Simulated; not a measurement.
# Na4As8In4K8, r2SCAN: a self-consistent calculation at fixed positions

Program: an electronic-structure code (development build), plane waves with its own PAW datasets. The cell is a crystal's, with a point defect. It was generated, and needn't be a real material.

## Input

Lengths are in Å, energies in eV and positions fractional. Keys for the starting density, mixing and convergence are left out.

```yaml
crystal:
  lattice:
    - [0.035297, -0.111232, 6.886886]
    - [10.036045, -7.868461, 3.621648]
    - [3.423598, 8.003694, -3.551178]
  atoms:
    - { symbol: Na, position: [0.254857, 0.010859, 0.001812] }
    - { symbol: As, position: [0.235486, 0.497188, 0.496188] }
    - { symbol: Na, position: [0.759989, 0.997682, 0.007176] }
    - { symbol: Na, position: [0.747237, 0.498189, 0.49314] }
    - { symbol: As, position: [0.597885, 0.307442, 0.511587] }
    - { symbol: As, position: [0.600407, 0.8084, 0.003434] }
    - { symbol: Na, position: [0.403896, 0.191309, 0.992391] }
    - { symbol: As, position: [0.404002, 0.685561, 0.487417] }
    - { symbol: As, position: [0.882328, 0.415652, 0.206938] }
    - { symbol: As, position: [0.884345, 0.906575, 0.701095] }
    - { symbol: As, position: [0.107602, 0.091755, 0.295921] }
    - { symbol: As, position: [0.09052, 0.595843, 0.785874] }
    - { symbol: In, position: [0.75218, 0.250842, 0.248774] }
    - { symbol: In, position: [0.749209, 0.748909, 0.753484] }
    - { symbol: In, position: [0.253657, 0.250316, 0.249624] }
    - { symbol: In, position: [0.253396, 0.748512, 0.753824] }
    - { symbol: K, position: [0.82066, 0.211823, 0.853401] }
    - { symbol: K, position: [0.821035, 0.708341, 0.357658] }
    - { symbol: K, position: [0.182503, 0.288483, 0.648317] }
    - { symbol: K, position: [0.186542, 0.786745, 0.147186] }
    - { symbol: K, position: [0.674167, 0.033421, 0.376982] }
    - { symbol: K, position: [0.672567, 0.532467, 0.878955] }
    - { symbol: K, position: [0.323631, 0.464308, 0.114228] }
    - { symbol: K, position: [0.315485, 0.970208, 0.617522] }
kpoints:
  mp_grid: { grid: [3, 2, 2], shift: [0.0, 0.5, 0.5] }
magnetization:
  spin_polarized: false
scf:
  occupations: { method: fermi_dirac }
  lower_state_search: "off"
hamiltonian:
  pseudopotentials: { kind: paw }
  xc: r2scan
basis:
  ecutwfc: 500
```

## Result

- Free energy: -79667.3546 eV per cell, -3319.4731 eV per atom (its zero depends on the PAW datasets)
- Energy extrapolated to zero smearing: -79667.2406 eV per cell
- Valence electrons: 280
- k-points at the start of the run: 6
- Spin: not polarised

Electrons near each atom are the smooth valence density's integral over a sphere (radii in Å: Na 1.40, As 1.40, In 1.40, K 1.40). The spheres may overlap, only waves up to 11 Å⁻¹ are summed, and the values aren't ionic charges.

| Atom | Electrons |
|---|---|
| Na 1 | 8.29 |
| As 2 | 13.68 |
| Na 3 | 8.30 |
| Na 4 | 8.31 |
| As 5 | 13.94 |
| As 6 | 14.04 |
| Na 7 | 8.48 |
| As 8 | 13.95 |
| As 9 | 13.94 |
| As 10 | 13.99 |
| As 11 | 14.02 |
| As 12 | 14.03 |
| In 13 | 11.49 |
| In 14 | 11.48 |
| In 15 | 11.48 |
| In 16 | 11.41 |
| K 17 | 7.83 |
| K 18 | 7.83 |
| K 19 | 7.83 |
| K 20 | 7.82 |
| K 21 | 7.83 |
| K 22 | 7.83 |
| K 23 | 7.83 |
| K 24 | 7.83 |

Long-wave Fourier components of the smooth valence density, as the integral over the cell of the density times exp(-iG·r), in electrons:

| h k l | d, Å | Re | Im |
|---|---|---|---|
| 0 1 0 | 12.296 | -9.07 | 5.02 |
| 0 0 1 | 8.383 | -12.0 | -0.95 |
| 0 1 -1 | 7.910 | 81.0 | 5.08 |
| 1 1 -1 | 6.388 | 5.47 | -7.27 |
| 1 0 0 | 6.239 | 2.42 | 0.17 |
| 0 1 1 | 6.237 | -25.5 | 5.22 |
| 0 2 0 | 6.148 | -19.3 | 1.10 |
| 1 0 -1 | 6.034 | 3.49 | 7.73 |
| 1 1 0 | 6.020 | 1.56 | 2.13 |
| 0 2 -1 | 5.683 | -2.29 | 6.52 |
| 1 2 -1 | 5.362 | -4.90 | 1.02 |
| 1 -1 0 | 5.198 | -0.06 | 7.21 |
| 1 2 0 | 4.838 | -2.70 | -9.92 |
| 1 -1 -1 | 4.786 | 0.04 | -0.62 |

This state isn't known to be the ground state.
